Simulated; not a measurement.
# Sr4Sn2S8, BLYP: a self-consistent calculation at fixed positions

Program: an electronic-structure code (development build), plane waves with its own PAW datasets. The cell is strained, with displaced atoms. It was generated, and needn't be a real material.

## Input

Lengths are in Å, energies in eV and positions fractional. Keys for the starting density, mixing and convergence are left out.

```yaml
crystal:
  lattice:
    - [-10.155272, -0.266963, -0.290036]
    - [-0.032668, -5.198679, 3.617573]
    - [0.243231, 5.208503, 3.631558]
  atoms:
    - { symbol: Sr, position: [0.00405, 0.237109, 0.204708] }
    - { symbol: Sr, position: [0.475709, 0.228753, 0.20231] }
    - { symbol: Sr, position: [0.734809, 0.467514, 0.816788] }
    - { symbol: Sr, position: [0.235944, 0.87439, 0.466338] }
    - { symbol: Sn, position: [0.7617, 0.899848, 0.478574] }
    - { symbol: Sn, position: [0.272655, 0.483575, 0.95277] }
    - { symbol: S, position: [0.941787, 0.079667, 0.577901] }
    - { symbol: S, position: [0.063006, 0.68486, 0.104456] }
    - { symbol: S, position: [0.54799, 0.086198, 0.648728] }
    - { symbol: S, position: [0.447644, 0.673957, 0.104052] }
    - { symbol: S, position: [0.755977, 0.499668, 0.382615] }
    - { symbol: S, position: [0.23869, 0.388759, 0.516254] }
    - { symbol: S, position: [0.741554, 0.922839, 0.127999] }
    - { symbol: S, position: [0.223604, 0.077086, 0.945137] }
kpoints:
  mp_grid: { grid: [2, 3, 3], shift: [0.5, 0.5, 0.5] }
magnetization:
  spin_polarized: false
scf:
  occupations: { method: fermi_dirac }
  lower_state_search: "off"
hamiltonian:
  pseudopotentials: { kind: paw }
  xc: blyp
basis:
  ecutwfc: 420
```

## Result

- Free energy: -33577.3621 eV per cell, -2398.3830 eV per atom (its zero depends on the PAW datasets)
- Energy extrapolated to zero smearing: -33577.3621 eV per cell
- Valence electrons: 116
- k-points at the start of the run: 9
- Spin: not polarised

Electrons near each atom are the smooth valence density's integral over a sphere (radii in Å: Sr 1.40, Sn 1.40, S 1.32). The spheres may overlap, only waves up to 11 Å⁻¹ are summed, and the values aren't ionic charges.

| Atom | Electrons |
|---|---|
| Sr 1 | 8.03 |
| Sr 2 | 7.99 |
| Sr 3 | 8.02 |
| Sr 4 | 8.06 |
| Sn 5 | 12.72 |
| Sn 6 | 12.48 |
| S 7 | 5.60 |
| S 8 | 5.32 |
| S 9 | 5.27 |
| S 10 | 5.52 |
| S 11 | 5.39 |
| S 12 | 5.31 |
| S 13 | 5.48 |
| S 14 | 5.35 |

Long-wave Fourier components of the smooth valence density, as its integral over the cell times exp(-iG·r), in electrons:

| h k l | d, Å | Re | Im |
|---|---|---|---|
| 1 0 0 | 10.132 | 0.18 | -1.76 |
| 0 0 1 | 5.943 | -0.37 | -12.0 |
| 0 1 0 | 5.940 | 1.82 | -4.96 |
| 1 0 -1 | 5.308 | -4.64 | -14.4 |
| 0 1 -1 | 5.198 | -23.0 | -0.07 |
| 1 -1 0 | 5.163 | 8.52 | 10.1 |
| 1 1 0 | 5.087 | -1.95 | 11.5 |
| 2 0 0 | 5.066 | -25.7 | 1.49 |
| 1 0 1 | 4.961 | -4.30 | -19.2 |
| 1 1 -1 | 4.727 | -0.40 | -0.52 |
| 1 -1 1 | 4.529 | 3.21 | 0.55 |
| 2 0 -1 | 4.011 | 5.83 | 12.5 |
| 2 -1 0 | 3.888 | 5.96 | 12.9 |
| 2 1 0 | 3.822 | 8.25 | -16.5 |

This state isn't known to be the ground state.
